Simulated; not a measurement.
# Ce2Cr2Si6, r2SCAN: a self-consistent calculation at fixed positions

Program: an electronic-structure code (development build), plane waves with its own PAW datasets. The cell is a known structure type with other elements put in, then strained and with its atoms displaced. It was generated, and needn't be a real material.

## Input

Lengths are in Å, energies in eV and positions fractional. Keys for the starting density, mixing and convergence are left out.

```yaml
crystal:
  lattice:
    - [6.09729, -0.042025, 0.061109]
    - [-3.08504, 5.213952, -0.048254]
    - [0.056858, -0.019015, 5.587355]
  atoms:
    - { symbol: Ce, position: [0.315679, 0.683877, 0.803244] }
    - { symbol: Ce, position: [0.674578, 0.351406, 0.219661] }
    - { symbol: Cr, position: [0.994973, 0.036478, 0.958636] }
    - { symbol: Cr, position: [0.981935, 0.978063, 0.48574] }
    - { symbol: Si, position: [0.205589, 0.413013, 0.248244] }
    - { symbol: Si, position: [0.819086, 0.190781, 0.735068] }
    - { symbol: Si, position: [0.621803, 0.84563, 0.249648] }
    - { symbol: Si, position: [0.784421, 0.611533, 0.775245] }
    - { symbol: Si, position: [0.172915, 0.830486, 0.254243] }
    - { symbol: Si, position: [0.397381, 0.199143, 0.756222] }
kpoints:
  mp_grid: { grid: [4, 4, 3], shift: [0.0, 0.5, 0.5] }
magnetization:
  spin_polarized: false
scf:
  occupations: { method: fermi_dirac }
  lower_state_search: standard
hamiltonian:
  pseudopotentials: { kind: paw }
  xc: r2scan
basis:
  ecutwfc: 500
```

## Result

- Free energy: -23781.8039 eV per cell, -2378.1804 eV per atom (its zero depends on the PAW datasets)
- Energy extrapolated to zero smearing: -23781.6108 eV per cell
- Valence electrons: 76
- k-points at the start of the run: 24
- Spin: not polarised

Electrons near each atom are the smooth valence density's integral over a sphere (radii in Å: Ce 1.40, Cr 1.40, Si 1.40). The spheres may overlap, only waves up to 11 Å⁻¹ are summed, and the values aren't ionic charges.

| Atom | Electrons |
|---|---|
| Ce 1 | 9.40 |
| Ce 2 | 9.40 |
| Cr 3 | 13.81 |
| Cr 4 | 13.77 |
| Si 5 | 3.38 |
| Si 6 | 3.62 |
| Si 7 | 3.47 |
| Si 8 | 3.53 |
| Si 9 | 3.54 |
| Si 10 | 3.50 |

Long-wave Fourier components of the smooth valence density, as its integral over the cell times exp(-iG·r), in electrons:

| h k l | d, Å | Re | Im |
|---|---|---|---|
| 0 0 1 | 5.586 | 4.55 | 1.71 |
| 1 -1 0 | 5.289 | 14.3 | 1.46 |
| 1 0 0 | 5.226 | 16.6 | 1.91 |
| 0 1 0 | 5.192 | 15.7 | -0.29 |
| 1 -1 1 | 3.881 | -9.28 | 3.95 |
| 1 0 1 | 3.843 | 4.96 | 0.26 |
| 0 1 -1 | 3.816 | 2.91 | -5.30 |
| 1 -1 -1 | 3.801 | 4.33 | 2.30 |
| 0 1 1 | 3.791 | -7.66 | -0.18 |
| 1 0 -1 | 3.790 | -8.42 | -3.58 |
| 2 -1 0 | 3.048 | 25.8 | 5.24 |
| 1 -2 0 | 3.028 | 24.6 | 5.01 |
| 1 1 0 | 2.993 | 25.7 | 0.20 |
| 0 0 2 | 2.793 | 4.89 | 7.39 |

This state isn't known to be the ground state.
